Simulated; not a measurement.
# Cs2Fe4S6, a composed functional: a self-consistent calculation at fixed positions

Program: an electronic-structure code (development build), plane waves with its own PAW datasets. The cell is strained, with displaced atoms. It was generated, and needn't be a real material.

## Input

Lengths are in Å, energies in eV and positions fractional. Keys for the starting density, mixing and convergence are left out.

```yaml
crystal:
  lattice:
    - [4.771812, 5.940867, 0.108046]
    - [4.674336, -5.860755, -0.043473]
    - [-0.037187, -0.071713, -5.393787]
  atoms:
    - { symbol: Cs, position: [0.649184, 0.301039, 0.74936] }
    - { symbol: Cs, position: [0.363681, 0.661168, 0.254098] }
    - { symbol: Fe, position: [0.851105, 0.880392, 0.026737] }
    - { symbol: Fe, position: [0.133769, 0.126582, 0.496554] }
    - { symbol: Fe, position: [0.130601, 0.121033, 0.989212] }
    - { symbol: Fe, position: [0.824573, 0.856143, 0.494624] }
    - { symbol: S, position: [0.072953, 0.86479, 0.73628] }
    - { symbol: S, position: [0.866087, 0.104696, 0.21758] }
    - { symbol: S, position: [0.62676, 0.825742, 0.712705] }
    - { symbol: S, position: [0.38437, 0.125982, 0.220226] }
    - { symbol: S, position: [0.854215, 0.611992, 0.30456] }
    - { symbol: S, position: [0.159787, 0.376554, 0.755116] }
kpoints:
  mp_grid: { grid: [3, 3, 4], shift: [0.0, 0.5, 0.5] }
magnetization:
  spin_polarized: false
scf:
  occupations: { method: fermi_dirac }
  lower_state_search: "off"
hamiltonian:
  pseudopotentials: { kind: paw }
  xc: { exchange: pbe, correlation: pbe }
basis:
  ecutwfc: 420
```

## Result

- Free energy: -34681.2418 eV per cell, -2890.1035 eV per atom (its zero depends on the PAW datasets)
- Energy extrapolated to zero smearing: -34681.0712 eV per cell
- Valence electrons: 118
- k-points at the start of the run: 18
- Spin: not polarised

Electrons near each atom are the smooth valence density's integral over a sphere (radii in Å: Cs 1.40, Fe 1.40, S 1.32). The spheres may overlap, only waves up to 11 Å⁻¹ are summed, and the values aren't ionic charges.

| Atom | Electrons |
|---|---|
| Cs 1 | 6.69 |
| Cs 2 | 6.70 |
| Fe 3 | 16.18 |
| Fe 4 | 15.62 |
| Fe 5 | 15.91 |
| Fe 6 | 16.54 |
| S 7 | 5.41 |
| S 8 | 5.65 |
| S 9 | 5.65 |
| S 10 | 5.23 |
| S 11 | 5.26 |
| S 12 | 5.26 |

Long-wave Fourier components of the smooth valence density, as its integral over the cell times exp(-iG·r), in electrons:

| h k l | d, Å | Re | Im |
|---|---|---|---|
| 1 0 0 | 7.433 | 33.4 | 5.24 |
| 0 1 0 | 7.314 | 41.3 | 1.60 |
| 1 -1 0 | 5.899 | 55.7 | 4.65 |
| 0 0 1 | 5.392 | -1.50 | -1.98 |
| 1 1 0 | 4.722 | -6.59 | 0.99 |
| 1 0 -1 | 4.421 | 1.29 | -3.00 |
| 0 1 1 | 4.352 | 8.39 | -6.19 |
| 0 1 -1 | 4.328 | -1.84 | -2.56 |
| 1 0 1 | 4.310 | 2.06 | -2.37 |
| 1 -1 -1 | 4.032 | -2.04 | 1.07 |
| 1 -1 1 | 3.929 | 0.99 | -0.23 |
| 2 0 0 | 3.716 | -15.8 | -1.84 |
| 0 2 0 | 3.657 | -7.82 | -2.06 |
| 2 -1 0 | 3.652 | 30.4 | 2.02 |

This state isn't known to be the ground state.
